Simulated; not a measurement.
# Rh2O4, r2SCAN +U: a self-consistent calculation at fixed positions

Program: an electronic-structure code (development build), plane waves with its own PAW datasets. The cell is a known structure type with other elements put in, at an estimated volume. It was generated, and needn't be a real material.

## Input

Lengths are in Å, energies in eV and positions fractional. Keys for the starting density, mixing and convergence are left out.

```yaml
crystal:
  lattice:
    - [4.68761228, 0.0, 0.0]
    - [0.0, 4.68761228, 0.0]
    - [0.0, 0.0, 3.08140979]
  atoms:
    - { symbol: Rh, position: [0.0, 0.0, 0.0], spin: 5.0 }
    - { symbol: Rh, position: [0.5, 0.5, 0.5], spin: 5.0 }
    - { symbol: O, position: [0.304, 0.304, 0.0] }
    - { symbol: O, position: [0.696, 0.696, 0.0] }
    - { symbol: O, position: [0.804, 0.196, 0.5] }
    - { symbol: O, position: [0.196, 0.804, 0.5] }
kpoints:
  mp_grid: { grid: [4, 4, 6], shift: [0.0, 0.0, 0.5] }
magnetization:
  spin_polarized: true
scf:
  occupations: { method: fermi_dirac }
hamiltonian:
  pseudopotentials: { kind: paw }
  xc: r2scan
  hubbard:
    projectors: all-electron-ortho-atomic
    sites: [{ species: Rh, l: d, u_eff: 3.91 }]
basis:
  ecutwfc: 500
```

## Result

- Free energy: -15094.4659 eV per cell, -2515.7443 eV per atom (its zero depends on the PAW datasets)
- Energy extrapolated to zero smearing: -15094.4465 eV per cell
- Valence electrons: 58
- k-points at the start of the run: 18
- Spin: collinear
- Total spin moment of the cell: about 2.0 μB

Electrons near each atom are the smooth valence density's integral over a sphere (radii in Å: Rh 1.40, O 0.95). The spheres may overlap, only waves up to 11 Å⁻¹ are summed, and the values aren't ionic charges. The spin moments are the program's own, from other spheres that don't overlap.

| Atom | Electrons | Spin moment, μB |
|---|---|---|
| Rh 1 | 16.60 | 0.32 |
| Rh 2 | 16.60 | 0.32 |
| O 3 | 5.65 | 0.29 |
| O 4 | 5.65 | 0.29 |
| O 5 | 5.65 | 0.29 |
| O 6 | 5.65 | 0.29 |

Long-wave Fourier components of the smooth valence density, as its integral over the cell times exp(-iG·r), in electrons:

| h k l | d, Å | Re | Im |
|---|---|---|---|
| 1 1 0 | 3.315 | 24.6 | 0.00 |
| 1 -1 0 | 3.315 | 24.6 | 0.00 |
| 0 1 1 | 2.575 | 13.0 | 0.00 |
| 0 1 -1 | 2.575 | 13.0 | 0.00 |
| 1 0 1 | 2.575 | 13.0 | 0.00 |
| 1 0 -1 | 2.575 | 13.0 | 0.00 |
| 0 2 0 | 2.344 | 5.38 | 0.00 |
| 2 0 0 | 2.344 | 5.38 | 0.00 |
| 1 1 1 | 2.257 | -12.2 | 0.00 |
| 1 1 -1 | 2.257 | -12.2 | 0.00 |
| 1 -1 1 | 2.257 | 12.2 | 0.00 |
| 1 -1 -1 | 2.257 | 12.2 | 0.00 |
| 1 2 0 | 2.096 | 7.54 | 0.00 |
| 1 -2 0 | 2.096 | -7.54 | 0.00 |

This state isn't known to be the ground state.
